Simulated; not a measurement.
# Tl4Pd2Sr2, PBE: a self-consistent calculation at fixed positions

Program: an electronic-structure code (development build), plane waves with its own PAW datasets. The cell matches entry 4313943 of the Crystallography Open Database, at 1.026 times its volume per atom.

## Input

Lengths are in Å, energies in eV and positions fractional. Keys for the starting density, mixing and convergence are left out.

```yaml
crystal:
  lattice:
    - [4.533968, 0.0, 0.0]
    - [2.266984, -5.55048, 0.0]
    - [0.0, 0.0, -8.216808]
  atoms:
    - { symbol: Tl, position: [0.14675, 0.7065, 0.44842] }
    - { symbol: Tl, position: [0.85325, 0.2935, 0.94842] }
    - { symbol: Tl, position: [0.85325, 0.2935, 0.55158] }
    - { symbol: Tl, position: [0.14675, 0.7065, 0.05158] }
    - { symbol: Pd, position: [0.28169, 0.43662, 0.75] }
    - { symbol: Pd, position: [0.71831, 0.56338, 0.25] }
    - { symbol: Sr, position: [0.43484, 0.13032, 0.25] }
    - { symbol: Sr, position: [0.56516, 0.86968, 0.75] }
kpoints:
  mp_grid: { grid: [4, 3, 3], shift: [0.0, 0.0, 0.0] }
magnetization:
  spin_polarized: false
scf:
  occupations: { method: fermi_dirac }
  lower_state_search: "off"
hamiltonian:
  pseudopotentials: { kind: paw }
  xc: pbe
basis:
  ecutwfc: 420
```

## Result

- Free energy: -66814.2001 eV per cell, -8351.7750 eV per atom (its zero depends on the PAW datasets)
- Energy extrapolated to zero smearing: -66814.1222 eV per cell
- Valence electrons: 108
- k-points at the start of the run: 14
- Spin: not polarised

Electrons near each atom are the smooth valence density's integral over a sphere (radii in Å: Tl 1.40, Pd 1.40, Sr 1.40). The spheres may overlap, only waves up to 11 Å⁻¹ are summed, and the values aren't ionic charges.

| Atom | Electrons |
|---|---|
| Tl 1 | 11.35 |
| Tl 2 | 11.35 |
| Tl 3 | 11.35 |
| Tl 4 | 11.35 |
| Pd 5 | 17.26 |
| Pd 6 | 17.26 |
| Sr 7 | 8.03 |
| Sr 8 | 8.03 |

Long-wave Fourier components of the smooth valence density, as its integral over the cell times exp(-iG·r), in electrons:

| h k l | d, Å | Re | Im |
|---|---|---|---|
| 0 1 0 | 5.551 | -30.2 | 0.00 |
| 0 1 1 | 4.599 | 13.5 | 0.00 |
| 0 1 -1 | 4.599 | -13.5 | 0.00 |
| 1 0 0 | 4.197 | 5.01 | 0.00 |
| 1 1 0 | 4.197 | 5.00 | 0.00 |
| 0 0 2 | 4.108 | -12.0 | 0.00 |
| 1 0 1 | 3.738 | 13.4 | 0.00 |
| 1 0 -1 | 3.738 | -13.4 | 0.00 |
| 1 1 1 | 3.738 | -13.4 | 0.00 |
| 1 1 -1 | 3.738 | 13.4 | 0.00 |
| 0 1 2 | 3.302 | 9.62 | 0.00 |
| 0 1 -2 | 3.302 | 9.62 | 0.00 |
| 1 0 2 | 2.936 | 25.8 | 0.00 |
| 1 0 -2 | 2.936 | 25.8 | 0.00 |

This state isn't known to be the ground state.
